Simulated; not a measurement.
# Zn2Bi2Ba2, a composed functional: a self-consistent calculation at fixed positions

Program: an electronic-structure code (development build), plane waves with its own PAW datasets. The cell is a known structure type with other elements put in, then strained and with its atoms displaced. It was generated, and needn't be a real material.

## Input

Lengths are in Å, energies in eV and positions fractional. Keys for the starting density, mixing and convergence are left out.

```yaml
crystal:
  lattice:
    - [4.848622, 0.014259, 0.012652]
    - [-2.411962, 4.259939, 0.013559]
    - [0.025619, 0.046495, 9.911133]
  atoms:
    - { symbol: Zn, position: [0.27512, 0.638533, 0.744893] }
    - { symbol: Zn, position: [0.655657, 0.258793, 0.243831] }
    - { symbol: Bi, position: [0.375854, 0.765259, 0.241083] }
    - { symbol: Bi, position: [0.628565, 0.344843, 0.758613] }
    - { symbol: Ba, position: [0.037887, 0.962778, 0.997312] }
    - { symbol: Ba, position: [0.932492, 0.978666, 0.503472] }
kpoints:
  mp_grid: { grid: [3, 3, 1], shift: [0, 0, 0] }
magnetization:
  spin_polarized: false
scf:
  occupations: { method: fermi_dirac }
hamiltonian:
  pseudopotentials: { kind: paw }
  xc:
    exchange: pbe
    correlation: pbe
    exx: { coeff: 0.307, omega: 0.282 }
basis:
  ecutwfc: 420
```

## Result

The hybrid ran on the mesh above. Its free energy and density were then corrected to a 4×4×2 mesh, by adding the change that a PBE run showed between the two meshes.

- Free energy: -43352.3308 eV per cell, -7225.3885 eV per atom (its zero depends on the PAW datasets)
- Valence electrons: 74
- k-points at the start of the run: 5
- Spin: not polarised

Electrons near each atom are the smooth valence density's integral over a sphere (radii in Å: Zn 1.40, Bi 1.40, Ba 1.40). The spheres may overlap, only waves up to 11 Å⁻¹ are summed, and the values aren't ionic charges.

| Atom | Electrons |
|---|---|
| Zn 1 | 11.13 |
| Zn 2 | 11.60 |
| Bi 3 | 13.22 |
| Bi 4 | 12.97 |
| Ba 5 | 7.36 |
| Ba 6 | 7.34 |

Long-wave Fourier components of the smooth valence density, as its integral over the cell times exp(-iG·r), in electrons:

| h k l | d, Å | Re | Im |
|---|---|---|---|
| 0 0 1 | 9.911 | 1.63 | 0.32 |
| 0 0 2 | 4.955 | -31.1 | -1.59 |
| 0 1 0 | 4.267 | -1.00 | 1.57 |
| 1 0 0 | 4.226 | -11.8 | -0.40 |
| 1 -1 0 | 4.205 | -14.6 | -3.02 |
| 0 1 1 | 3.932 | 1.43 | -12.2 |
| 0 1 -1 | 3.906 | -1.66 | 12.1 |
| 1 0 1 | 3.900 | 2.31 | 1.58 |
| 1 0 -1 | 3.875 | -3.58 | -6.80 |
| 1 -1 -1 | 3.871 | -4.24 | -11.4 |
| 1 -1 1 | 3.871 | 2.31 | 2.76 |
| 0 0 3 | 3.304 | -3.03 | 0.53 |
| 0 1 2 | 3.248 | 19.2 | 1.76 |
| 1 0 2 | 3.230 | 24.2 | 2.38 |

This state isn't known to be the ground state.
